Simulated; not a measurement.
# La3In3Bi3, r2SCAN with spin-orbit coupling: a self-consistent calculation at fixed positions

Program: an electronic-structure code (development build), plane waves with its own PAW datasets. The cell is a known structure type with other elements put in, at an estimated volume. It was generated, and needn't be a real material.

## Input

Lengths are in Å, energies in eV and positions fractional. Keys for the starting density, mixing and convergence are left out.

```yaml
crystal:
  lattice:
    - [4.156782, 7.199757, 0.0]
    - [-4.156782, 7.199757, 0.0]
    - [0.0, 0.0, 4.2206]
  atoms:
    - { symbol: La, position: [0.585, 0.415, 0.5] }
    - { symbol: La, position: [0.415, 0.0, 0.5] }
    - { symbol: La, position: [0.0, 0.585, 0.5] }
    - { symbol: In, position: [0.245, 0.755, 0.0] }
    - { symbol: In, position: [0.755, 0.0, 0.0] }
    - { symbol: In, position: [0.0, 0.245, 0.0] }
    - { symbol: Bi, position: [0.0, 0.0, 0.5] }
    - { symbol: Bi, position: [0.3333, 0.3334, 0.0] }
    - { symbol: Bi, position: [0.6667, 0.6666, 0.0] }
kpoints:
  mp_grid: { grid: [3, 3, 4], shift: [0.0, 0.0, 0.5] }
magnetization:
  noncollinear: true
  spin_orbit: true
scf:
  occupations: { method: fermi_dirac }
hamiltonian:
  pseudopotentials: { kind: paw_fr }
  xc: r2scan
basis:
  ecutwfc: 500
```

## Result

- Free energy: -72695.1184 eV per cell, -8077.2354 eV per atom (its zero depends on the PAW datasets)
- Energy extrapolated to zero smearing: -72695.0244 eV per cell
- Valence electrons: 117
- k-points at the start of the run: 8
- Spin: spinor wavefunctions, with every site's spin moment under 0.01 μB

Electrons near each atom are the smooth valence density's integral over a sphere (radii in Å: La 1.40, In 1.40, Bi 1.40). The spheres may overlap, only waves up to 11 Å⁻¹ are summed, and the values aren't ionic charges.

| Atom | Electrons |
|---|---|
| La 1 | 8.23 |
| La 2 | 8.23 |
| La 3 | 8.23 |
| In 4 | 11.52 |
| In 5 | 11.52 |
| In 6 | 11.52 |
| Bi 7 | 13.11 |
| Bi 8 | 13.13 |
| Bi 9 | 13.13 |

Long-wave Fourier components of the smooth valence density, as its integral over the cell times exp(-iG·r), in electrons:

| h k l | d, Å | Re | Im |
|---|---|---|---|
| 0 1 0 | 7.200 | 5.82 | 0.00 |
| 1 0 0 | 7.200 | 5.83 | 0.00 |
| 1 1 0 | 7.200 | 5.83 | 0.00 |
| 0 0 1 | 4.221 | 20.9 | 0.00 |
| 1 -1 0 | 4.157 | 15.0 | 6.77 |
| 1 2 0 | 4.157 | 15.0 | 6.77 |
| 2 1 0 | 4.157 | 15.0 | -6.77 |
| 0 1 1 | 3.641 | -6.00 | 0.00 |
| 0 1 -1 | 3.641 | -6.00 | 0.00 |
| 1 0 1 | 3.641 | -5.99 | 0.00 |
| 1 0 -1 | 3.641 | -5.99 | 0.00 |
| 1 1 1 | 3.641 | -5.99 | 0.00 |
| 1 1 -1 | 3.641 | -5.99 | 0.00 |
| 0 2 0 | 3.600 | 1.47 | 0.00 |

This state isn't known to be the ground state.
